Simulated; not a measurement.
# SnSrIr2S4, LDA with spin-orbit coupling: a self-consistent calculation at fixed positions

Program: an electronic-structure code (development build), plane waves with its own PAW datasets. The cell is a known structure type with other elements put in, then strained and with its atoms displaced. It was generated, and needn't be a real material.

## Input

Lengths are in Å, energies in eV and positions fractional. Keys for the starting density, mixing and convergence are left out.

```yaml
crystal:
  lattice:
    - [-3.57308, 3.551769, 4.087742]
    - [3.580234, -3.58597, 4.12252]
    - [3.326747, 3.339637, -4.116505]
  atoms:
    - { symbol: Sn, position: [0.045901, 0.990085, 0.052164] }
    - { symbol: Sr, position: [0.507911, 0.490109, 0.058841] }
    - { symbol: Ir, position: [0.246469, 0.753546, 0.463809] }
    - { symbol: Ir, position: [0.698549, 0.25124, 0.511967] }
    - { symbol: S, position: [0.971693, 0.99775, 0.373763] }
    - { symbol: S, position: [0.957824, 0.359857, 0.954571] }
    - { symbol: S, position: [0.634582, 0.620949, 0.60578] }
    - { symbol: S, position: [0.395866, 0.023948, 0.05853] }
kpoints:
  mp_grid: { grid: [4, 4, 4], shift: [0.0, 0.5, 0.0] }
magnetization:
  noncollinear: true
  spin_orbit: true
scf:
  occupations: { method: fermi_dirac, width: 0.0202 }
hamiltonian:
  pseudopotentials: { kind: paw_fr }
  xc: lda
basis:
  ecutwfc: 420
```

## Result

- Free energy: -36192.5349 eV per cell, -4524.0669 eV per atom (its zero depends on the PAW datasets)
- Energy extrapolated to zero smearing: -36192.5316 eV per cell
- Valence electrons: 82
- k-points at the start of the run: 32
- Spin: spinor wavefunctions, with every site's spin moment under 0.01 μB

Electrons near each atom are the smooth valence density's integral over a sphere (radii in Å: Sn 1.40, Sr 1.40, Ir 1.40, S 1.32). The spheres may overlap, only waves up to 11 Å⁻¹ are summed, and the values aren't ionic charges.

| Atom | Electrons |
|---|---|
| Sn 1 | 12.54 |
| Sr 2 | 7.98 |
| Ir 3 | 15.52 |
| Ir 4 | 16.08 |
| S 5 | 5.35 |
| S 6 | 5.38 |
| S 7 | 5.32 |
| S 8 | 5.65 |

Long-wave Fourier components of the smooth valence density, as its integral over the cell times exp(-iG·r), in electrons:

| h k l | d, Å | Re | Im |
|---|---|---|---|
| 0 1 -1 | 5.294 | 1.34 | 2.79 |
| 0 1 0 | 5.283 | 7.03 | -0.74 |
| 1 0 -1 | 5.276 | 15.7 | -3.22 |
| 1 0 0 | 5.251 | 1.64 | -0.93 |
| 1 -1 0 | 5.053 | -7.49 | -10.1 |
| 0 0 1 | 4.704 | -8.42 | -8.76 |
| 1 1 -1 | 4.105 | -18.4 | 0.89 |
| 1 -1 -1 | 3.447 | 27.1 | 3.27 |
| 1 -1 1 | 3.439 | 23.4 | -2.94 |
| 0 2 -1 | 3.197 | 31.7 | 11.1 |
| 2 0 -1 | 3.175 | 29.2 | 11.4 |
| 1 1 -2 | 3.100 | 29.0 | -0.79 |
| 1 1 0 | 3.086 | 31.6 | -4.66 |
| 1 -2 0 | 2.965 | 4.86 | -7.79 |

This state isn't known to be the ground state.
